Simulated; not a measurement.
# Pa2, PBEsol: a self-consistent calculation at fixed positions

Program: an electronic-structure code (development build), plane waves with its own PAW datasets. The cell is strained, with displaced atoms. It was generated, and needn't be a real material.

## Input

Lengths are in Å, energies in eV and positions fractional. Keys for the starting density, mixing and convergence are left out.

```yaml
crystal:
  lattice:
    - [-3.964966, -0.103906, 3.4031]
    - [1.914565, -1.960047, 1.68216]
    - [2.014549, 2.056109, 1.677397]
  atoms:
    - { symbol: Pa, position: [0.976126, 0.914739, 0.003668] }
    - { symbol: Pa, position: [0.476511, 0.53564, 0.452446] }
kpoints:
  mp_grid: { grid: [4, 6, 6], shift: [0.5, 0.5, 0.5] }
magnetization:
  spin_polarized: false
scf:
  occupations: { method: gaussian, width: 0.0113 }
  lower_state_search: "off"
hamiltonian:
  pseudopotentials: { kind: paw }
  xc: pbesol
basis:
  ecutwfc: 420
```

## Result

- Free energy: -26933.2680 eV per cell, -13466.6340 eV per atom (its zero depends on the PAW datasets)
- Energy extrapolated to zero smearing: -26933.2678 eV per cell
- Valence electrons: 26
- k-points at the start of the run: 72
- Spin: not polarised

Electrons near each atom are the smooth valence density's integral over a sphere (radii in Å: Pa 1.40). The spheres may overlap, only waves up to 11 Å⁻¹ are summed, and the values aren't ionic charges.

| Atom | Electrons |
|---|---|
| Pa 1 | 9.92 |
| Pa 2 | 9.92 |

Long-wave Fourier components of the smooth valence density, as its integral over the cell times exp(-iG·r), in electrons:

| h k l | d, Å | Re | Im |
|---|---|---|---|
| 0 0 1 | 3.204 | 0.23 | -1.69 |
| 0 1 0 | 3.108 | -0.58 | 3.68 |
| 1 0 -1 | 2.886 | 8.53 | 0.09 |
| 1 -1 0 | 2.744 | 7.18 | -0.05 |
| 1 1 0 | 2.588 | 6.01 | 1.89 |
| 1 0 1 | 2.583 | 6.35 | 1.87 |
| 2 0 0 | 2.580 | 6.40 | 1.96 |
| 0 1 1 | 2.553 | 6.14 | 1.86 |
| 1 -1 -1 | 2.441 | -0.19 | -1.28 |
| 1 1 1 | 2.161 | -0.38 | 0.79 |
| 2 0 -1 | 2.143 | -0.10 | 0.64 |
| 2 -1 0 | 2.054 | 0.18 | -1.27 |
| 0 1 -1 | 2.006 | 2.78 | 0.05 |
| 2 -1 -1 | 1.972 | 2.96 | 0.01 |

This state isn't known to be the ground state.
